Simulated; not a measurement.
# Co4B4Nd2, PBE: a self-consistent calculation at fixed positions

Program: an electronic-structure code (development build), plane waves with its own PAW datasets. The cell is a crystal's, with a point defect. It was generated, and needn't be a real material.

## Input

Lengths are in Å, energies in eV and positions fractional. Keys for the starting density, mixing and convergence are left out.

```yaml
crystal:
  lattice:
    - [-1.798928, 1.931756, 5.037472]
    - [3.571646, 0.057217, -0.030461]
    - [0.114434, 7.323042, 0.189281]
  atoms:
    - { symbol: Co, position: [0.494334, 0.226032, 0.641496] }
    - { symbol: Co, position: [0.497063, 0.298997, 0.125008] }
    - { symbol: Co, position: [0.513074, 0.757437, 0.855639] }
    - { symbol: B, position: [0.496746, 0.736557, 0.375644] }
    - { symbol: Nd, position: [0.992724, 0.008997, 0.987755] }
    - { symbol: Nd, position: [0.981374, 0.97908, 0.490177] }
    - { symbol: Co, position: [0.759579, 0.380508, 0.32503] }
    - { symbol: B, position: [0.761961, 0.436584, 0.816706] }
    - { symbol: B, position: [0.25426, 0.627813, 0.192629] }
    - { symbol: B, position: [0.246283, 0.602209, 0.684396] }
kpoints:
  mp_grid: { grid: [4, 5, 3], shift: [0.5, 0.0, 0.0] }
magnetization:
  spin_polarized: false
scf:
  occupations: { method: fermi_dirac }
  lower_state_search: "off"
hamiltonian:
  pseudopotentials: { kind: paw }
  xc: pbe
basis:
  ecutwfc: 420
```

## Result

- Free energy: -35787.9967 eV per cell, -3578.7997 eV per atom (its zero depends on the PAW datasets)
- Energy extrapolated to zero smearing: -35787.4472 eV per cell
- Valence electrons: 108
- k-points at the start of the run: 30
- Spin: not polarised

Electrons near each atom are the smooth valence density's integral over a sphere (radii in Å: Co 1.39, B 1.15, Nd 1.40). The spheres may overlap, only waves up to 11 Å⁻¹ are summed, and the values aren't ionic charges.

| Atom | Electrons |
|---|---|
| Co 1 | 17.07 |
| Co 2 | 16.94 |
| Co 3 | 17.02 |
| B 4 | 2.50 |
| Nd 5 | 11.62 |
| Nd 6 | 11.70 |
| Co 7 | 17.07 |
| B 8 | 2.75 |
| B 9 | 2.65 |
| B 10 | 2.65 |

Long-wave Fourier components of the smooth valence density, as the integral over the cell of the density times exp(-iG·r), in electrons:

| h k l | d, Å | Re | Im |
|---|---|---|---|
| 0 0 1 | 6.750 | 2.91 | 0.14 |
| 1 0 1 | 5.043 | 1.36 | -17.4 |
| 1 0 0 | 4.969 | -25.9 | 14.9 |
| 1 0 2 | 3.491 | 4.31 | 9.40 |
| 1 0 -1 | 3.418 | -18.2 | 5.72 |
| 1 -1 0 | 3.379 | 5.85 | -18.5 |
| 0 0 2 | 3.375 | -2.35 | 0.03 |
| 0 1 0 | 3.341 | -0.36 | -18.0 |
| 0 1 1 | 3.211 | -14.8 | 20.9 |
| 1 -1 1 | 3.147 | -6.67 | 14.8 |
| 1 -1 -1 | 2.910 | 22.1 | 6.19 |
| 0 1 -1 | 2.816 | 14.7 | -2.94 |
| 2 0 1 | 2.695 | 14.9 | 16.1 |
| 0 1 2 | 2.597 | -10.3 | 1.09 |

This state isn't known to be the ground state. Spin polarisation was switched off, and a magnetic state may lie much lower.
